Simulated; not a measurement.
# Ca12O11, r2SCAN: a self-consistent calculation at fixed positions

Program: an electronic-structure code (development build), plane waves with its own PAW datasets. The cell is a crystal's, with a point defect. It was generated, and needn't be a real material.

## Input

Lengths are in Å, energies in eV and positions fractional. Keys for the starting density, mixing and convergence are left out.

```yaml
crystal:
  lattice:
    - [0.0, 4.79449141, 4.79449141]
    - [4.79449141, 0.0, 4.79449141]
    - [7.19173712, 7.19173712, 0.0]
  atoms:
    - { symbol: Ca, position: [0.0, 0.0, 0.0] }
    - { symbol: Ca, position: [0.0, 0.0, 0.333333333] }
    - { symbol: Ca, position: [0.003499294, 0.003499294, 0.664333804], spin: 0.1667 }
    - { symbol: Ca, position: [0.003499294, 0.496500706, 0.002332862], spin: 0.1667 }
    - { symbol: Ca, position: [0.0, 0.5, 0.333333333] }
    - { symbol: Ca, position: [0.003499294, 0.496500706, 0.664333804], spin: 0.1667 }
    - { symbol: Ca, position: [0.496500706, 0.003499294, 0.002332862], spin: 0.1667 }
    - { symbol: Ca, position: [0.5, 0.0, 0.333333333] }
    - { symbol: Ca, position: [0.496500706, 0.003499294, 0.664333804], spin: 0.1667 }
    - { symbol: Ca, position: [0.496500706, 0.496500706, 0.002332862], spin: 0.1667 }
    - { symbol: Ca, position: [0.5, 0.5, 0.333333333] }
    - { symbol: Ca, position: [0.5, 0.5, 0.666666667] }
    - { symbol: O, position: [0.25, 0.25, 0.166666667] }
    - { symbol: O, position: [0.25, 0.25, 0.5] }
    - { symbol: O, position: [0.25, 0.25, 0.833333333] }
    - { symbol: O, position: [0.25, 0.75, 0.166666667] }
    - { symbol: O, position: [0.25, 0.75, 0.5] }
    - { symbol: O, position: [0.25, 0.75, 0.833333333] }
    - { symbol: O, position: [0.75, 0.25, 0.166666667] }
    - { symbol: O, position: [0.75, 0.25, 0.5] }
    - { symbol: O, position: [0.75, 0.25, 0.833333333] }
    - { symbol: O, position: [0.75, 0.75, 0.166666667] }
    - { symbol: O, position: [0.75, 0.75, 0.5] }
kpoints:
  mp_grid: { grid: [3, 3, 2], shift: [0.5, 0.5, 0.5] }
magnetization:
  spin_polarized: true
scf:
  occupations: { method: fermi_dirac }
hamiltonian:
  pseudopotentials: { kind: paw }
  xc: r2scan
basis:
  ecutwfc: 500
total_charge: 1
```

## Result

- Free energy: -28166.2494 eV per cell, -1224.6195 eV per atom (its zero depends on the PAW datasets)
- Energy extrapolated to zero smearing: -28166.2492 eV per cell
- Valence electrons: 185
- k-points at the start of the run: 6
- Spin: collinear
- Total spin moment of the cell: about 1.0 μB

Electrons near each atom are the smooth valence density's integral over a sphere (radii in Å: Ca 1.40, O 0.95). The spheres may overlap, only waves up to 11 Å⁻¹ are summed, and the values aren't ionic charges. The spin moments are the program's own, from other spheres that don't overlap.

| Atom | Electrons | Spin moment, μB |
|---|---|---|
| Ca 1 | 8.63 | 0.00 |
| Ca 2 | 8.63 | 0.00 |
| Ca 3 | 8.61 | 0.02 |
| Ca 4 | 8.61 | 0.02 |
| Ca 5 | 8.62 | 0.00 |
| Ca 6 | 8.61 | 0.02 |
| Ca 7 | 8.61 | 0.02 |
| Ca 8 | 8.62 | 0.00 |
| Ca 9 | 8.61 | 0.02 |
| Ca 10 | 8.61 | 0.02 |
| Ca 11 | 8.63 | 0.00 |
| Ca 12 | 8.63 | 0.00 |
| O 13 | 5.70 | 0.01 |
| O 14 | 5.70 | 0.01 |
| O 15 | 5.69 | 0.01 |
| O 16 | 5.69 | 0.01 |
| O 17 | 5.69 | 0.01 |
| O 18 | 5.69 | 0.01 |
| O 19 | 5.69 | 0.01 |
| O 20 | 5.69 | 0.01 |
| O 21 | 5.69 | 0.01 |
| O 22 | 5.69 | 0.01 |
| O 23 | 5.69 | 0.01 |

Long-wave Fourier components of the smooth valence density, as its integral over the cell times exp(-iG·r), in electrons:

| h k l | d, Å | Re | Im |
|---|---|---|---|
| 0 0 1 | 8.304 | -3.35 | -5.79 |
| 1 1 1 | 5.872 | 3.31 | 5.74 |
| 0 1 1 | 5.536 | 5.37 | -3.10 |
| 1 0 1 | 5.536 | 5.37 | -3.10 |
| 1 0 0 | 5.536 | 0.00 | -6.79 |
| 0 1 0 | 5.536 | 0.00 | -6.79 |
| 1 1 2 | 4.795 | -3.27 | 5.66 |
| 1 1 0 | 4.795 | 5.67 | 0.00 |
| 0 0 2 | 4.152 | 3.23 | -5.60 |
| 0 1 2 | 4.028 | 4.44 | 2.56 |
| 1 0 2 | 4.028 | 4.44 | 2.56 |
| 1 0 -1 | 4.028 | -5.07 | -2.93 |
| 0 1 -1 | 4.028 | -5.07 | -2.93 |
| 1 1 3 | 3.390 | -4.89 | 0.00 |

This state isn't known to be the ground state.
